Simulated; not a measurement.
# Bi2Fe2O6, PBE: a self-consistent calculation at fixed positions

Program: an electronic-structure code (development build), plane waves with its own PAW datasets. The cell is strained, with displaced atoms. It was generated, and needn't be a real material.

## Input

Lengths are in Å, energies in eV and positions fractional. Keys for the starting density, mixing and convergence are left out.

```yaml
crystal:
  lattice:
    - [2.878285, 4.901459, 0.029785]
    - [-2.877843, 4.901203, -0.001394]
    - [0.025719, -3.253956, 4.631669]
  atoms:
    - { symbol: Bi, position: [0.000581, 0.004921, 0.999382] }
    - { symbol: Bi, position: [0.49661, 0.493946, 0.499017] }
    - { symbol: Fe, position: [0.217996, 0.208007, 0.657526] }
    - { symbol: Fe, position: [0.70738, 0.725525, 0.166694] }
    - { symbol: O, position: [0.38463, 0.529845, 0.846939] }
    - { symbol: O, position: [0.928922, 0.402517, 0.852062] }
    - { symbol: O, position: [0.52087, 0.9357, 0.849322] }
    - { symbol: O, position: [0.441602, 0.025365, 0.364378] }
    - { symbol: O, position: [0.037099, 0.887842, 0.352884] }
    - { symbol: O, position: [0.904585, 0.441856, 0.366348] }
kpoints:
  mp_grid: { grid: [4, 4, 4], shift: [0.0, 0.0, 0.5] }
magnetization:
  spin_polarized: false
scf:
  occupations: { method: fermi_dirac }
  lower_state_search: "off"
hamiltonian:
  pseudopotentials: { kind: paw }
  xc: pbe
basis:
  ecutwfc: 420
```

## Result

- Free energy: -37153.6202 eV per cell, -3715.3620 eV per atom (its zero depends on the PAW datasets)
- Energy extrapolated to zero smearing: -37153.4424 eV per cell
- Valence electrons: 98
- k-points at the start of the run: 32
- Spin: not polarised

Electrons near each atom are the smooth valence density's integral over a sphere (radii in Å: Bi 1.40, Fe 1.40, O 0.95). The spheres may overlap, only waves up to 11 Å⁻¹ are summed, and the values aren't ionic charges.

| Atom | Electrons |
|---|---|
| Bi 1 | 12.57 |
| Bi 2 | 12.62 |
| Fe 3 | 15.94 |
| Fe 4 | 15.83 |
| O 5 | 5.59 |
| O 6 | 5.59 |
| O 7 | 5.59 |
| O 8 | 5.61 |
| O 9 | 5.58 |
| O 10 | 5.58 |

Long-wave Fourier components of the smooth valence density, as its integral over the cell times exp(-iG·r), in electrons:

| h k l | d, Å | Re | Im |
|---|---|---|---|
| 1 0 0 | 4.694 | -0.72 | -1.15 |
| 0 1 0 | 4.665 | 1.07 | 0.29 |
| 0 0 1 | 4.641 | -1.60 | 0.30 |
| 1 1 -1 | 4.615 | 0.35 | -0.77 |
| 0 1 -1 | 4.054 | -10.1 | 15.4 |
| 1 1 0 | 4.019 | -9.77 | -17.0 |
| 1 0 -1 | 4.018 | -9.89 | 15.0 |
| 1 -1 0 | 2.878 | 26.2 | 0.32 |
| 1 0 1 | 2.867 | 26.4 | 9.70 |
| 2 1 -1 | 2.842 | 27.5 | 3.02 |
| 1 2 -1 | 2.841 | 27.0 | 2.68 |
| 0 1 1 | 2.841 | 26.8 | 9.15 |
| 1 1 -2 | 2.830 | 27.2 | -7.45 |
| 1 -1 1 | 2.458 | -7.70 | 7.51 |

This state isn't known to be the ground state.
